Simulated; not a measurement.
# Zr6In2, PBE: a self-consistent calculation at fixed positions

Program: an electronic-structure code (development build), plane waves with its own PAW datasets. The cell is strained, with displaced atoms. It was generated, and needn't be a real material.

## Input

Lengths are in Å, energies in eV and positions fractional. Keys for the starting density, mixing and convergence are left out.

```yaml
crystal:
  lattice:
    - [4.542021, -0.00383, -4.50763]
    - [-0.049281, 4.550992, -0.04545]
    - [4.435922, -0.094731, 4.401531]
  atoms:
    - { symbol: Zr, position: [0.253128, 0.48334, 0.743117] }
    - { symbol: Zr, position: [0.752259, 0.495334, 0.243836] }
    - { symbol: Zr, position: [0.003228, 0.009803, 0.500376] }
    - { symbol: Zr, position: [0.519886, 0.99649, 0.003589] }
    - { symbol: Zr, position: [0.237019, 0.514402, 0.243478] }
    - { symbol: Zr, position: [0.751347, 0.507614, 0.747153] }
    - { symbol: In, position: [0.993028, 0.988339, 0.004174] }
    - { symbol: In, position: [0.511458, 0.007921, 0.495488] }
kpoints:
  mp_grid: { grid: [3, 4, 3], shift: [0.0, 0.5, 0.5] }
magnetization:
  spin_polarized: false
scf:
  occupations: { method: gaussian, width: 0.0549 }
  lower_state_search: "off"
hamiltonian:
  pseudopotentials: { kind: paw }
  xc: pbe
basis:
  ecutwfc: 420
```

## Result

- Free energy: -36300.4368 eV per cell, -4537.5546 eV per atom (its zero depends on the PAW datasets)
- Energy extrapolated to zero smearing: -36300.4268 eV per cell
- Valence electrons: 98
- k-points at the start of the run: 18
- Spin: not polarised

Electrons near each atom are the smooth valence density's integral over a sphere (radii in Å: Zr 1.40, In 1.40). The spheres may overlap, only waves up to 11 Å⁻¹ are summed, and the values aren't ionic charges.

| Atom | Electrons |
|---|---|
| Zr 1 | 10.03 |
| Zr 2 | 10.08 |
| Zr 3 | 10.05 |
| Zr 4 | 10.04 |
| Zr 5 | 10.04 |
| Zr 6 | 10.07 |
| In 7 | 11.66 |
| In 8 | 11.64 |

Long-wave Fourier components of the smooth valence density, as its integral over the cell times exp(-iG·r), in electrons:

| h k l | d, Å | Re | Im |
|---|---|---|---|
| 1 0 0 | 6.399 | 0.96 | 2.41 |
| 0 0 1 | 6.247 | 0.18 | -0.81 |
| 0 1 0 | 4.550 | 2.88 | -0.07 |
| 1 0 1 | 4.487 | 3.02 | 0.48 |
| 1 0 -1 | 4.453 | 2.87 | 1.85 |
| 0 1 -1 | 3.731 | -1.03 | 2.40 |
| 1 -1 0 | 3.710 | -0.31 | 1.15 |
| 1 1 0 | 3.706 | -0.84 | 2.25 |
| 0 1 1 | 3.626 | 0.73 | 1.13 |
| 1 -1 1 | 3.231 | 3.40 | 2.71 |
| 1 1 -1 | 3.216 | 3.33 | 1.87 |
| 2 0 0 | 3.200 | 3.23 | -2.80 |
| 1 1 1 | 3.160 | 3.52 | 0.11 |
| 1 -1 -1 | 3.150 | 3.46 | -2.44 |

This state isn't known to be the ground state.
